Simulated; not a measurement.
# DyH, r2SCAN: a self-consistent calculation at fixed positions

Program: an electronic-structure code (development build), plane waves with its own PAW datasets. The cell is a known structure type with other elements put in, then strained and with its atoms displaced. It was generated, and needn't be a real material.

## Input

Lengths are in Å, energies in eV and positions fractional. Keys for the starting density, mixing and convergence are left out.

```yaml
crystal:
  lattice:
    - [0.005618, 2.386925, 2.413188]
    - [2.398887, -0.006842, 2.425648]
    - [2.424232, 2.42473, -0.032186]
  atoms:
    - { symbol: Dy, position: [0.019564, 0.020767, 0.011201] }
    - { symbol: H, position: [0.484448, 0.553853, 0.455083] }
kpoints:
  mp_grid: { grid: [6, 6, 6], shift: [0.0, 0.0, 0.5] }
magnetization:
  spin_polarized: false
scf:
  occupations: { method: fermi_dirac }
  lower_state_search: standard
hamiltonian:
  pseudopotentials: { kind: paw }
  xc: r2scan
basis:
  ecutwfc: 500
```

## Result

- Free energy: -10630.2113 eV per cell, -5315.1056 eV per atom (its zero depends on the PAW datasets)
- Energy extrapolated to zero smearing: -10630.0863 eV per cell
- Valence electrons: 21
- k-points at the start of the run: 108
- Spin: not polarised

Electrons near each atom are the smooth valence density's integral over a sphere (radii in Å: Dy 1.40, H 0.66). The spheres may overlap, only waves up to 11 Å⁻¹ are summed, and the values aren't ionic charges.

| Atom | Electrons |
|---|---|
| Dy 1 | 18.01 |
| H 2 | 0.67 |

Long-wave Fourier components of the smooth valence density, as its integral over the cell times exp(-iG·r), in electrons:

| h k l | d, Å | Re | Im |
|---|---|---|---|
| 0 0 1 | 2.828 | 11.4 | -1.06 |
| 0 1 0 | 2.789 | 11.2 | -1.32 |
| 1 1 1 | 2.779 | 10.6 | -3.84 |
| 1 0 0 | 2.770 | 11.1 | -1.54 |
| 1 1 0 | 2.435 | 10.9 | -2.81 |
| 1 0 1 | 2.409 | 10.9 | -1.77 |
| 0 1 1 | 2.409 | 10.9 | -2.13 |
| 0 1 -1 | 1.728 | 7.35 | -0.64 |
| 1 0 -1 | 1.719 | 7.35 | -0.43 |
| 1 1 2 | 1.714 | 6.78 | -2.57 |
| 1 2 1 | 1.706 | 6.55 | -3.14 |
| 2 1 1 | 1.697 | 6.53 | -2.91 |
| 1 -1 0 | 1.692 | 7.14 | 0.20 |
| 1 1 -1 | 1.478 | 5.01 | -0.85 |

This state isn't known to be the ground state.
